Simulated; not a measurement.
# SnNi2Cu, PBE: a self-consistent calculation at fixed positions

Program: an electronic-structure code (development build), plane waves with its own PAW datasets. The cell matches entry 1525446 of the Crystallography Open Database, at 0.988 times its volume per atom.

## Input

Lengths are in Å, energies in eV and positions fractional. Keys for the starting density, mixing and convergence are left out.

```yaml
crystal:
  lattice:
    - [0.0, 2.95403825, 2.95403825]
    - [2.95403825, 0.0, 2.95403825]
    - [2.95403825, 2.95403825, 0.0]
  atoms:
    - { symbol: Sn, position: [0.5, 0.5, 0.5] }
    - { symbol: Ni, position: [0.25, 0.25, 0.25], spin: 2, spin_axis: [1.0, 0.0, 0.0] }
    - { symbol: Ni, position: [0.75, 0.75, 0.75], spin: 2, spin_axis: [1.0, 0.0, 0.0] }
    - { symbol: Cu, position: [0.0, 0.0, 0.0], spin: 1, spin_axis: [1.0, 0.0, 0.0] }
kpoints:
  mp_grid: { grid: [5, 5, 5], shift: [0.0, 0.0, 0.0] }
magnetization:
  noncollinear: true
  spin_orbit: false
  spin_spiral: { q: [0.0, 0.0, 0.0] }
scf:
  occupations: { method: fermi_dirac }
hamiltonian:
  pseudopotentials: { kind: paw }
  xc: pbe
basis:
  ecutwfc: 420
```

## Result

- Free energy: -24329.3552 eV per cell, -6082.3388 eV per atom (its zero depends on the PAW datasets)
- Energy extrapolated to zero smearing: -24329.3325 eV per cell
- Valence electrons: 69
- k-points at the start of the run: 10
- Spin: spinor wavefunctions, with every site's spin moment under 0.01 μB

Electrons near each atom are the smooth valence density's integral over a sphere (radii in Å: Sn 1.40, Ni 1.38, Cu 1.40). The spheres may overlap, only waves up to 11 Å⁻¹ are summed, and the values aren't ionic charges.

| Atom | Electrons |
|---|---|
| Sn 1 | 12.81 |
| Ni 2 | 17.98 |
| Ni 3 | 17.98 |
| Cu 4 | 18.88 |

Long-wave Fourier components of the smooth valence density, as its integral over the cell times exp(-iG·r), in electrons:

| h k l | d, Å | Re | Im |
|---|---|---|---|
| 0 0 1 | 3.411 | 6.34 | 0.00 |
| 0 1 0 | 3.411 | 6.34 | 0.00 |
| 1 0 0 | 3.411 | 6.34 | 0.00 |
| 1 1 1 | 3.411 | 6.34 | 0.00 |
| 0 1 1 | 2.954 | -4.58 | 0.00 |
| 1 0 1 | 2.954 | -4.58 | 0.00 |
| 1 1 0 | 2.954 | -4.58 | 0.00 |
| 0 1 -1 | 2.089 | 39.0 | 0.00 |
| 1 0 -1 | 2.089 | 39.0 | 0.00 |
| 1 1 2 | 2.089 | 39.0 | 0.00 |
| 1 2 1 | 2.089 | 39.0 | 0.00 |
| 1 -1 0 | 2.089 | 39.0 | 0.00 |
| 2 1 1 | 2.089 | 39.0 | 0.00 |
| 0 1 2 | 1.781 | 5.88 | 0.00 |

This state isn't known to be the ground state.
